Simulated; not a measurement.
# Be5O2S3, PBE: a self-consistent calculation at fixed positions

Program: an electronic-structure code (development build), plane waves with its own PAW datasets. The cell is a stack of two films. It was generated, and needn't be a real material.

## Input

Lengths are in Å, energies in eV and positions fractional. Keys for the starting density, mixing and convergence are left out.

```yaml
crystal:
  lattice:
    - [3.04345, -0.074071, 0.076547]
    - [0.762841, 3.540705, 0.04785]
    - [0.263112, 0.075734, 10.627918]
  atoms:
    - { symbol: Be, position: [0.722578, 0.318557, 0.193195] }
    - { symbol: Be, position: [0.720992, 0.823271, 0.038679] }
    - { symbol: O, position: [0.708882, 0.698626, 0.194981] }
    - { symbol: O, position: [0.713334, 0.200794, 0.039421] }
    - { symbol: Be, position: [0.418075, 0.364881, 0.325429] }
    - { symbol: Be, position: [0.735968, 0.692679, 0.569031] }
    - { symbol: Be, position: [0.072264, 0.042659, 0.806555] }
    - { symbol: S, position: [0.727116, 0.691801, 0.389364] }
    - { symbol: S, position: [0.070562, 0.031601, 0.626152] }
    - { symbol: S, position: [0.411549, 0.361488, 0.868802] }
kpoints:
  mp_grid: { grid: [6, 5, 2], shift: [0.5, 0.0, 0.0] }
magnetization:
  spin_polarized: false
scf:
  occupations: { method: fermi_dirac }
  lower_state_search: "off"
hamiltonian:
  pseudopotentials: { kind: paw }
  xc: pbe
basis:
  ecutwfc: 420
```

## Result

- Free energy: -4301.2209 eV per cell, -430.1221 eV per atom (its zero depends on the PAW datasets)
- Energy extrapolated to zero smearing: -4301.1672 eV per cell
- Valence electrons: 40
- k-points at the start of the run: 30
- Spin: not polarised

Electrons near each atom are the smooth valence density's integral over a sphere (radii in Å: Be 1.31, O 0.95, S 1.32). The spheres may overlap, only waves up to 11 Å⁻¹ are summed, and the values aren't ionic charges.

| Atom | Electrons |
|---|---|
| Be 1 | 4.36 |
| Be 2 | 3.90 |
| O 3 | 5.86 |
| O 4 | 5.85 |
| Be 5 | 2.63 |
| Be 6 | 2.67 |
| Be 7 | 2.71 |
| S 8 | 5.76 |
| S 9 | 5.65 |
| S 10 | 5.53 |

Long-wave Fourier components of the smooth valence density, as its integral over the cell times exp(-iG·r), in electrons:

| h k l | d, Å | Re | Im |
|---|---|---|---|
| 0 0 1 | 10.617 | 3.73 | -3.71 |
| 0 0 2 | 5.308 | 0.16 | -2.15 |
| 0 1 0 | 3.558 | -0.16 | -0.35 |
| 0 0 3 | 3.539 | 0.44 | 0.86 |
| 0 1 1 | 3.390 | 5.42 | -2.85 |
| 0 1 -1 | 3.357 | -7.14 | -10.4 |
| 1 0 0 | 2.988 | -2.61 | 9.87 |
| 0 1 2 | 2.978 | 2.93 | -9.82 |
| 0 1 -2 | 2.933 | 1.78 | -0.17 |
| 1 0 1 | 2.912 | 5.04 | 6.30 |
| 1 0 -1 | 2.843 | -12.3 | 1.06 |
| 1 0 2 | 2.657 | 3.67 | -1.32 |
| 0 0 4 | 2.654 | -2.97 | -0.06 |
| 1 0 -2 | 2.555 | -3.45 | 3.88 |

This state isn't known to be the ground state.
